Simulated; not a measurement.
# Se6Cr3Cu3Ir5Ta5, a composed functional: a self-consistent calculation at fixed positions

Program: an electronic-structure code (development build), plane waves with its own PAW datasets. The cell is a stack of two films. It was generated, and needn't be a real material.

## Input

Lengths are in Å, energies in eV and positions fractional. Keys for the starting density, mixing and convergence are left out.

```yaml
crystal:
  lattice:
    - [3.508837, -0.034639, -0.081832]
    - [-0.977391, 3.087262, 0.062199]
    - [-0.865036, 0.457493, 34.813307]
  atoms:
    - { symbol: Se, position: [0.565489, 0.884722, 0.08165] }
    - { symbol: Se, position: [0.231357, 0.20778, 0.275205] }
    - { symbol: Se, position: [0.903743, 0.560755, 0.469961] }
    - { symbol: Se, position: [0.563848, 0.900991, 0.154944] }
    - { symbol: Se, position: [0.251041, 0.234924, 0.352189] }
    - { symbol: Se, position: [0.888677, 0.545322, 0.544803] }
    - { symbol: Cr, position: [0.233769, 0.227599, 0.12436] }
    - { symbol: Cr, position: [0.915385, 0.570547, 0.318486] }
    - { symbol: Cr, position: [0.561642, 0.883187, 0.51385] }
    - { symbol: Cu, position: [0.907764, 0.567557, 0.037861] }
    - { symbol: Cu, position: [0.564153, 0.91112, 0.232672] }
    - { symbol: Cu, position: [0.226252, 0.218684, 0.42927] }
    - { symbol: Ir, position: [0.524875, 0.331513, 0.615445] }
    - { symbol: Ir, position: [0.538606, 0.3381, 0.696119] }
    - { symbol: Ir, position: [0.52303, 0.33715, 0.77428] }
    - { symbol: Ir, position: [0.531609, 0.359307, 0.855132] }
    - { symbol: Ir, position: [0.517798, 0.338948, 0.934893] }
    - { symbol: Ta, position: [0.037799, 0.858443, 0.654826] }
    - { symbol: Ta, position: [0.033657, 0.836421, 0.735449] }
    - { symbol: Ta, position: [0.041669, 0.849523, 0.815197] }
    - { symbol: Ta, position: [0.033728, 0.84573, 0.894854] }
    - { symbol: Ta, position: [0.032982, 0.852388, 0.974529] }
kpoints:
  mp_grid: { grid: [5, 6, 1], shift: [0.5, 0.0, 0.5] }
magnetization:
  spin_polarized: false
scf:
  occupations: { method: cold, width: 0.1049 }
  lower_state_search: "off"
hamiltonian:
  pseudopotentials: { kind: paw }
  xc: { exchange: { rpw86: 0.49, pbe: 0.51 }, correlation: pbe }
basis:
  ecutwfc: 420
```

## Result

- Free energy: -172687.8456 eV per cell, -7849.4475 eV per atom (its zero depends on the PAW datasets)
- Energy extrapolated to zero smearing: -172687.8415 eV per cell
- Valence electrons: 345
- k-points at the start of the run: 16
- Spin: not polarised

Electrons near each atom are the smooth valence density's integral over a sphere (radii in Å: Se 1.40, Cr 1.40, Cu 1.40, Ir 1.40, Ta 1.40). The spheres may overlap, only waves up to 11 Å⁻¹ are summed, and the values aren't ionic charges.

| Atom | Electrons |
|---|---|
| Se 1 | 15.28 |
| Se 2 | 15.26 |
| Se 3 | 15.28 |
| Se 4 | 15.55 |
| Se 5 | 15.38 |
| Se 6 | 15.53 |
| Cr 7 | 14.04 |
| Cr 8 | 13.82 |
| Cr 9 | 13.97 |
| Cu 10 | 18.58 |
| Cu 11 | 18.34 |
| Cu 12 | 18.37 |
| Ir 13 | 16.11 |
| Ir 14 | 16.66 |
| Ir 15 | 16.70 |
| Ir 16 | 16.69 |
| Ir 17 | 16.64 |
| Ta 18 | 11.78 |
| Ta 19 | 11.99 |
| Ta 20 | 11.90 |
| Ta 21 | 11.93 |
| Ta 22 | 11.44 |

Long-wave Fourier components of the smooth valence density, as its integral over the cell times exp(-iG·r), in electrons:

| h k l | d, Å | Re | Im |
|---|---|---|---|
| 0 0 1 | 34.775 | 3.23 | 8.58 |
| 0 0 2 | 17.388 | -4.41 | 3.27 |
| 0 0 3 | 11.592 | -5.96 | -6.51 |
| 0 0 4 | 8.694 | 6.35 | -6.52 |
| 0 0 5 | 6.955 | -35.7 | -10.8 |
| 0 0 6 | 5.796 | -1.80 | 16.3 |
| 0 0 7 | 4.968 | -4.93 | 0.89 |
| 0 0 8 | 4.347 | -1.06 | -5.46 |
| 0 0 9 | 3.864 | 6.62 | -7.43 |
| 0 0 10 | 3.478 | -45.5 | -32.5 |
| 1 0 0 | 3.333 | -18.1 | -0.76 |
| 1 0 -1 | 3.330 | 4.47 | 10.6 |
| 1 0 1 | 3.306 | -32.0 | 7.59 |
| 1 0 -2 | 3.296 | 2.29 | -8.09 |

This state isn't known to be the ground state.
